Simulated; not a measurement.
# NbNi3, r2SCAN: a self-consistent calculation at fixed positions

Program: an electronic-structure code (development build), plane waves with its own PAW datasets. The cell is strained, with displaced atoms. It was generated, and needn't be a real material.

## Input

Lengths are in Å, energies in eV and positions fractional. Keys for the starting density, mixing and convergence are left out.

```yaml
crystal:
  lattice:
    - [-0.011732, 3.567718, -0.021779]
    - [3.625075, -0.011732, 0.026517]
    - [1.779532, 1.800283, -3.667451]
  atoms:
    - { symbol: Nb, position: [0.021008, 0.039478, 0.98723] }
    - { symbol: Ni, position: [0.487824, 0.502879, 0.953552] }
    - { symbol: Ni, position: [0.785657, 0.32671, 0.4301] }
    - { symbol: Ni, position: [0.29485, 0.766116, 0.447956] }
kpoints:
  mp_grid: { grid: [6, 6, 5], shift: [0.5, 0.5, 0.5] }
magnetization:
  spin_polarized: false
scf:
  occupations: { method: cold, width: 0.0306 }
  lower_state_search: "off"
hamiltonian:
  pseudopotentials: { kind: paw }
  xc: r2scan
basis:
  ecutwfc: 500
```

## Result

- Free energy: -22100.0116 eV per cell, -5525.0029 eV per atom (its zero depends on the PAW datasets)
- Energy extrapolated to zero smearing: -22100.0116 eV per cell
- Valence electrons: 67
- k-points at the start of the run: 90
- Spin: not polarised

Electrons near each atom are the smooth valence density's integral over a sphere (radii in Å: Nb 1.40, Ni 1.38). The spheres may overlap, only waves up to 11 Å⁻¹ are summed, and the values aren't ionic charges.

| Atom | Electrons |
|---|---|
| Nb 1 | 11.73 |
| Ni 2 | 18.22 |
| Ni 3 | 18.17 |
| Ni 4 | 18.14 |

Long-wave Fourier components of the smooth valence density, as the integral over the cell of the density times exp(-iG·r), in electrons:

| h k l | d, Å | Re | Im |
|---|---|---|---|
| 0 0 1 | 3.669 | -5.08 | -6.19 |
| 0 1 0 | 3.269 | -12.2 | -0.03 |
| 0 1 1 | 3.231 | -2.61 | -4.74 |
| 1 0 1 | 3.224 | -3.48 | -5.19 |
| 1 0 0 | 3.193 | -7.64 | -1.84 |
| 1 -1 0 | 2.551 | -6.47 | 0.88 |
| 1 1 1 | 2.534 | -7.53 | 6.66 |
| 1 -1 1 | 2.113 | 33.3 | 13.5 |
| 1 1 0 | 2.087 | 32.7 | -11.9 |
| 1 1 2 | 2.084 | 33.6 | 10.4 |
| 1 -1 -1 | 2.076 | 34.5 | -9.17 |
| 0 1 -1 | 2.042 | -2.47 | -1.27 |
| 1 0 2 | 2.029 | -7.14 | -7.89 |
| 0 1 2 | 2.014 | -6.60 | -6.76 |

This state isn't known to be the ground state. Spin polarisation was switched off, and a magnetic state may lie much lower.
